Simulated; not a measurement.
# Se4Cl2Ni, r2SCAN +U with spin-orbit coupling: a self-consistent calculation at fixed positions

Program: an electronic-structure code (development build), plane waves with its own PAW datasets. The cell is a known structure type with other elements put in, then strained and with its atoms displaced. It was generated, and needn't be a real material.

## Input

Lengths are in Å, energies in eV and positions fractional. Keys for the starting density, mixing and convergence are left out.

```yaml
crystal:
  lattice:
    - [-0.019855, 3.751957, -0.154943]
    - [6.884006, -1.90949, -0.096705]
    - [3.486854, 0.218491, -5.952525]
  atoms:
    - { symbol: Se, position: [0.138432, 0.250896, 0.514818] }
    - { symbol: Se, position: [0.815257, 0.749263, 0.462813] }
    - { symbol: Se, position: [0.635184, 0.271203, 0.019905] }
    - { symbol: Se, position: [0.376116, 0.738675, 0.96249] }
    - { symbol: Cl, position: [0.746756, 0.461369, 0.291716] }
    - { symbol: Cl, position: [0.265631, 0.533551, 0.703861] }
    - { symbol: Ni, position: [0.023344, 0.014674, 0.978285], spin: 2, spin_axis: [0.50519, 0.03166, -0.86243] }
kpoints:
  mp_grid: { grid: [5, 3, 3], shift: [0.5, 0.5, 0.0] }
magnetization:
  noncollinear: true
  spin_orbit: true
scf:
  occupations: { method: cold, width: 0.1059 }
hamiltonian:
  pseudopotentials: { kind: paw_fr }
  xc: r2scan
  hubbard:
    projectors: all-electron-ortho-atomic
    sites: [{ species: Ni, l: d, u_eff: 2.36 }]
basis:
  ecutwfc: 500
```

## Result

- Free energy: -29903.4286 eV per cell, -4271.9184 eV per atom (its zero depends on the PAW datasets)
- Energy extrapolated to zero smearing: -29903.4294 eV per cell
- Valence electrons: 96
- k-points at the start of the run: 45
- Spin: spinor wavefunctions
- Total spin moment of the cell: about (0.4, 0.0, -0.7) μB

Electrons near each atom are the smooth valence density's integral over a sphere (radii in Å: Se 1.40, Cl 1.28, Ni 1.38). The spheres may overlap, only waves up to 11 Å⁻¹ are summed, and the values aren't ionic charges. The spin moments are the program's own, under a smooth weight round each atom that overlaps its neighbours', so an atom can show some of a neighbour's spin and they needn't add up to the total.

| Atom | Electrons | Spin moment (x, y, z), μB |
|---|---|---|
| Se 1 | 14.90 | -0.01, 0.00, 0.02 |
| Se 2 | 14.96 | -0.01, 0.00, 0.02 |
| Se 3 | 14.88 | -0.06, 0.00, 0.10 |
| Se 4 | 14.84 | -0.06, 0.00, 0.11 |
| Cl 5 | 6.22 | -0.03, 0.00, 0.06 |
| Cl 6 | 6.27 | -0.02, 0.00, 0.04 |
| Ni 7 | 17.02 | 0.67, 0.04, -1.14 |

Eigenvalues of the Hubbard occupation matrices (spin and orbital together):

- Ni 7 3d: 0.26 0.34 0.97 0.98 0.99 0.99 0.99 0.99 1.00 1.00

Long-wave Fourier components of the smooth valence density, as its integral over the cell times exp(-iG·r), in electrons:

| h k l | d, Å | Re | Im |
|---|---|---|---|
| 0 1 1 | 6.016 | 13.8 | 0.85 |
| 0 0 1 | 5.848 | 13.3 | 1.78 |
| 0 1 0 | 5.838 | 2.26 | -1.58 |
| 1 -1 0 | 3.618 | 17.6 | 2.32 |
| 1 0 0 | 3.512 | 9.81 | 0.30 |
| 0 1 2 | 3.442 | 3.68 | 1.06 |
| 0 2 1 | 3.436 | 16.7 | 1.13 |
| 1 0 1 | 3.383 | 0.46 | -2.44 |
| 0 1 -1 | 3.342 | 15.7 | -3.11 |
| 1 -1 -1 | 3.200 | -7.40 | -3.73 |
| 0 2 2 | 3.008 | -31.7 | -2.92 |
| 1 -1 1 | 2.966 | -28.8 | -3.78 |
| 0 0 2 | 2.924 | 47.0 | 8.47 |
| 0 2 0 | 2.919 | -23.1 | -0.96 |

This state isn't known to be the ground state.
